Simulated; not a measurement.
# KAuSn3, PBEsol: a self-consistent calculation at fixed positions

Program: an electronic-structure code (development build), plane waves with its own PAW datasets. The cell is a known structure type with other elements put in, at an estimated volume, with no exact symmetry. It was generated, and needn't be a real material.

## Input

Lengths are in Å, energies in eV and positions fractional. Keys for the starting density, mixing and convergence are left out.

```yaml
crystal:
  lattice:
    - [-0.04351183, 4.85102613, 0.04127694]
    - [4.67824378, -0.04351183, -0.00025062]
    - [2.31764472, 2.3578718, -5.33866685]
  atoms:
    - { symbol: K, position: [0.014826, 0.026305, 0.011199] }
    - { symbol: Au, position: [0.413144, 0.356869, 0.250192] }
    - { symbol: Sn, position: [0.601557, 0.610646, 0.810213] }
    - { symbol: Sn, position: [0.259147, 0.716883, 0.517358] }
    - { symbol: Sn, position: [0.769918, 0.184016, 0.531155] }
kpoints:
  mp_grid: { grid: [4, 4, 4], shift: [0.5, 0.0, 0.5] }
magnetization:
  spin_polarized: false
scf:
  occupations: { method: fermi_dirac }
  lower_state_search: "off"
hamiltonian:
  pseudopotentials: { kind: paw }
  xc: pbesol
basis:
  ecutwfc: 420
```

## Result

- Free energy: -32372.5714 eV per cell, -6474.5143 eV per atom (its zero depends on the PAW datasets)
- Energy extrapolated to zero smearing: -32372.5396 eV per cell
- Valence electrons: 70
- k-points at the start of the run: 32
- Spin: not polarised

Electrons near each atom are the smooth valence density's integral over a sphere (radii in Å: K 1.40, Au 1.40, Sn 1.40). The spheres may overlap, only waves up to 11 Å⁻¹ are summed, and the values aren't ionic charges.

| Atom | Electrons |
|---|---|
| K 1 | 7.90 |
| Au 2 | 18.09 |
| Sn 3 | 12.67 |
| Sn 4 | 12.34 |
| Sn 5 | 12.40 |

Long-wave Fourier components of the smooth valence density, as its integral over the cell times exp(-iG·r), in electrons:

| h k l | d, Å | Re | Im |
|---|---|---|---|
| 0 0 1 | 5.359 | -11.2 | -2.54 |
| 1 0 0 | 4.447 | -14.2 | -2.16 |
| 1 0 1 | 4.391 | -11.9 | 6.60 |
| 0 1 0 | 4.287 | -8.85 | -5.37 |
| 0 1 1 | 4.287 | -15.7 | 2.55 |
| 1 -1 0 | 3.398 | 10.2 | 3.46 |
| 1 1 1 | 3.337 | 8.86 | -5.83 |
| 1 0 -1 | 2.900 | 12.9 | -2.15 |
| 1 -1 -1 | 2.885 | 27.2 | 0.23 |
| 1 -1 1 | 2.854 | 16.4 | -11.1 |
| 1 0 2 | 2.853 | 17.3 | -3.71 |
| 1 1 0 | 2.848 | 22.9 | 5.65 |
| 0 1 -1 | 2.839 | 13.9 | -1.01 |
| 0 1 2 | 2.839 | 12.7 | -0.48 |

This state isn't known to be the ground state.
